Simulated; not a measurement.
# Sr2Cu2O4, a composed functional: a self-consistent calculation at fixed positions

Program: an electronic-structure code (development build), plane waves with its own PAW datasets. The cell is strained, with displaced atoms. It was generated, and needn't be a real material.

## Input

Lengths are in Å, energies in eV and positions fractional. Keys for the starting density, mixing and convergence are left out.

```yaml
crystal:
  lattice:
    - [3.732159, -0.026174, 0.063129]
    - [1.926012, -8.212454, 0.02391]
    - [-0.069433, -0.003677, -4.002425]
  atoms:
    - { symbol: Sr, position: [0.301023, 0.346677, 0.760628] }
    - { symbol: Sr, position: [0.67774, 0.643194, 0.180236] }
    - { symbol: Cu, position: [0.131969, 0.847227, 0.771352], spin: 1.0 }
    - { symbol: Cu, position: [0.907261, 0.111411, 0.196536], spin: -1.0 }
    - { symbol: O, position: [0.976425, 0.099919, 0.800125] }
    - { symbol: O, position: [0.995479, 0.876337, 0.261208] }
    - { symbol: O, position: [0.158463, 0.621244, 0.743106] }
    - { symbol: O, position: [0.844115, 0.360658, 0.310662] }
kpoints:
  mp_grid: { grid: [5, 3, 5], shift: [0.5, 0.5, 0.0] }
magnetization:
  spin_polarized: true
scf:
  occupations: { method: fermi_dirac }
hamiltonian:
  pseudopotentials: { kind: paw }
  xc: { exchange: { b88: 0.39, pbe: 0.61 }, correlation: pbesol }
basis:
  ecutwfc: 420
```

## Result

- Free energy: -22659.4938 eV per cell, -2832.4367 eV per atom (its zero depends on the PAW datasets)
- Energy extrapolated to zero smearing: -22659.4442 eV per cell
- Valence electrons: 82
- k-points at the start of the run: 38
- Spin: collinear, with every site's spin moment under 0.01 μB

Electrons near each atom are the smooth valence density's integral over a sphere (radii in Å: Sr 1.40, Cu 1.40, O 0.95). The spheres may overlap, only waves up to 11 Å⁻¹ are summed, and the values aren't ionic charges.

| Atom | Electrons |
|---|---|
| Sr 1 | 8.17 |
| Sr 2 | 8.15 |
| Cu 3 | 18.86 |
| Cu 4 | 19.56 |
| O 5 | 5.75 |
| O 6 | 5.60 |
| O 7 | 5.68 |
| O 8 | 5.61 |

Long-wave Fourier components of the smooth valence density, as its integral over the cell times exp(-iG·r), in electrons:

| h k l | d, Å | Re | Im |
|---|---|---|---|
| 0 1 0 | 8.199 | 14.8 | 3.05 |
| 0 2 0 | 4.099 | -5.40 | -0.75 |
| 0 0 1 | 4.001 | 9.54 | 1.47 |
| 1 1 0 | 3.649 | 35.2 | 1.04 |
| 1 0 0 | 3.626 | 34.6 | -2.40 |
| 0 1 1 | 3.599 | -8.41 | -2.61 |
| 0 1 -1 | 3.592 | 19.9 | 2.87 |
| 1 2 0 | 3.102 | 20.3 | 3.22 |
| 1 -1 0 | 3.061 | 7.64 | 0.74 |
| 0 2 1 | 2.866 | -17.3 | -13.0 |
| 0 2 -1 | 2.860 | 17.8 | -1.86 |
| 1 1 -1 | 2.741 | 19.2 | -1.24 |
| 1 0 -1 | 2.733 | -26.9 | 2.87 |
| 0 3 0 | 2.733 | -10.3 | -7.47 |

This state isn't known to be the ground state.
